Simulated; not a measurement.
# ThTi2O6, PBEsol with spin-orbit coupling: a self-consistent calculation at fixed positions

Program: an electronic-structure code (development build), plane waves with its own PAW datasets. The cell is strained, with displaced atoms. It was generated, and needn't be a real material.

## Input

Lengths are in Å, energies in eV and positions fractional. Keys for the starting density, mixing and convergence are left out.

```yaml
crystal:
  lattice:
    - [-0.047807, 3.863372, 0.034511]
    - [4.998228, -1.993052, -0.000137]
    - [-1.583705, 1.895049, -6.189674]
  atoms:
    - { symbol: Th, position: [0.019628, 0.002842, 0.988808] }
    - { symbol: Ti, position: [0.851129, 0.263828, 0.602144] }
    - { symbol: Ti, position: [0.174345, 0.750175, 0.397159] }
    - { symbol: O, position: [0.978376, 0.634184, 0.68057] }
    - { symbol: O, position: [0.016816, 0.358573, 0.312994] }
    - { symbol: O, position: [0.663698, 0.217539, 0.890697] }
    - { symbol: O, position: [0.350199, 0.808642, 0.115418] }
    - { symbol: O, position: [0.286489, 0.151987, 0.593706] }
    - { symbol: O, position: [0.720181, 0.840157, 0.410581] }
kpoints:
  mp_grid: { grid: [5, 4, 3], shift: [0.5, 0.0, 0.0] }
magnetization:
  noncollinear: true
  spin_orbit: true
scf:
  occupations: { method: fermi_dirac, width: 0.0167 }
hamiltonian:
  pseudopotentials: { kind: paw_fr }
  xc: pbesol
basis:
  ecutwfc: 420
```

## Result

- Free energy: -21455.7196 eV per cell, -2383.9688 eV per atom (its zero depends on the PAW datasets)
- Energy extrapolated to zero smearing: -21455.7196 eV per cell
- Valence electrons: 72
- k-points at the start of the run: 31
- Spin: spinor wavefunctions, with every site's spin moment under 0.01 μB

Electrons near each atom are the smooth valence density's integral over a sphere (radii in Å: Th 1.40, Ti 1.40, O 0.95). The spheres may overlap, only waves up to 11 Å⁻¹ are summed, and the values aren't ionic charges.

| Atom | Electrons |
|---|---|
| Th 1 | 8.56 |
| Ti 2 | 12.00 |
| Ti 3 | 11.91 |
| O 4 | 5.78 |
| O 5 | 5.72 |
| O 6 | 5.71 |
| O 7 | 5.71 |
| O 8 | 5.71 |
| O 9 | 5.69 |

Long-wave Fourier components of the smooth valence density, as its integral over the cell times exp(-iG·r), in electrons:

| h k l | d, Å | Re | Im |
|---|---|---|---|
| 0 0 1 | 6.201 | -13.1 | 0.41 |
| 0 1 0 | 4.819 | 8.57 | -0.38 |
| 0 1 -1 | 4.364 | -7.41 | -0.21 |
| 1 -1 1 | 3.549 | 14.0 | -0.28 |
| 1 0 0 | 3.515 | 15.6 | -0.85 |
| 0 1 1 | 3.417 | 18.5 | -1.16 |
| 1 -1 0 | 3.406 | -16.7 | -0.66 |
| 1 0 1 | 3.320 | -17.0 | 1.04 |
| 0 0 2 | 3.100 | 7.15 | 0.20 |
| 0 1 -2 | 2.962 | 16.7 | -0.41 |
| 1 0 -1 | 2.849 | 0.02 | -0.80 |
| 1 -1 2 | 2.832 | 2.46 | 0.22 |
| 1 -1 -1 | 2.626 | -4.38 | -1.05 |
| 1 0 2 | 2.561 | -4.94 | -0.17 |

This state isn't known to be the ground state.
